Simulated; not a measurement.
# Si2CoOs2F6CrHg, a composed functional: a self-consistent calculation at fixed positions

Program: an electronic-structure code (development build), plane waves with its own PAW datasets. The cell is a stack of two films. It was generated, and needn't be a real material.

## Input

Lengths are in Å, energies in eV and positions fractional. Keys for the starting density, mixing and convergence are left out.

```yaml
crystal:
  lattice:
    - [5.344868, -0.01271, 0.007602]
    - [0.013508, -5.662582, -0.006643]
    - [0.009649, 0.007934, 6.753289]
  atoms:
    - { symbol: Si, position: [0.109111, 0.615281, 0.092371] }
    - { symbol: Si, position: [0.473175, 0.635621, 0.257357] }
    - { symbol: Co, position: [0.296659, 0.10715, 0.174835] }
    - { symbol: Os, position: [0.809837, 0.851633, 0.179061] }
    - { symbol: Os, position: [0.800831, 0.361904, 0.174541] }
    - { symbol: F, position: [0.0796, 0.054808, 0.705669] }
    - { symbol: F, position: [0.61531, 0.928531, 0.880268] }
    - { symbol: F, position: [0.624231, 0.186819, 0.52793] }
    - { symbol: F, position: [0.462802, 0.360072, 0.862539] }
    - { symbol: F, position: [0.924779, 0.502178, 0.696799] }
    - { symbol: F, position: [0.437659, 0.643107, 0.478178] }
    - { symbol: Cr, position: [0.795496, 0.194813, 0.779044] }
    - { symbol: Hg, position: [0.268614, 0.707547, 0.780787] }
kpoints:
  mp_grid: { grid: [4, 3, 3], shift: [0.0, 0.5, 0.5] }
magnetization:
  spin_polarized: false
scf:
  occupations: { method: gaussian, width: 0.0986 }
  lower_state_search: "off"
hamiltonian:
  pseudopotentials: { kind: paw }
  xc:
    exchange: { pbe: { weight: 1.0, kappa: 1.209, mu: 0.2065 } }
    correlation: pbe
basis:
  ecutwfc: 420
```

## Result

- Free energy: -51157.3033 eV per cell, -3935.1772 eV per atom (its zero depends on the PAW datasets)
- Energy extrapolated to zero smearing: -51157.2456 eV per cell
- Valence electrons: 133
- k-points at the start of the run: 19
- Spin: not polarised

Electrons near each atom are the smooth valence density's integral over a sphere (radii in Å: Si 1.40, Co 1.39, Os 1.40, F 0.96, Cr 1.40, Hg 1.40). The spheres may overlap, only waves up to 11 Å⁻¹ are summed, and the values aren't ionic charges.

| Atom | Electrons |
|---|---|
| Si 1 | 4.33 |
| Si 2 | 5.69 |
| Co 3 | 15.90 |
| Os 4 | 14.92 |
| Os 5 | 14.74 |
| F 6 | 6.72 |
| F 7 | 6.69 |
| F 8 | 6.64 |
| F 9 | 6.67 |
| F 10 | 6.68 |
| F 11 | 6.89 |
| Cr 12 | 14.06 |
| Hg 13 | 18.63 |

Long-wave Fourier components of the smooth valence density, as its integral over the cell times exp(-iG·r), in electrons:

| h k l | d, Å | Re | Im |
|---|---|---|---|
| 0 0 1 | 6.753 | 20.0 | 8.41 |
| 0 1 0 | 5.662 | 6.71 | -5.27 |
| 1 0 0 | 5.345 | -4.70 | 7.51 |
| 0 1 -1 | 4.344 | 10.6 | 4.60 |
| 0 1 1 | 4.334 | 2.50 | -7.83 |
| 1 0 1 | 4.197 | 11.4 | 2.90 |
| 1 0 -1 | 4.185 | -5.84 | -0.15 |
| 1 1 0 | 3.896 | 17.6 | -1.99 |
| 1 -1 0 | 3.878 | -18.3 | 0.38 |
| 0 0 2 | 3.377 | -41.6 | -15.2 |
| 1 1 1 | 3.375 | -18.5 | 30.4 |
| 1 1 -1 | 3.374 | -0.05 | -26.5 |
| 1 -1 1 | 3.368 | -15.8 | -28.3 |
| 1 -1 -1 | 3.357 | 20.0 | 18.7 |

This state isn't known to be the ground state.
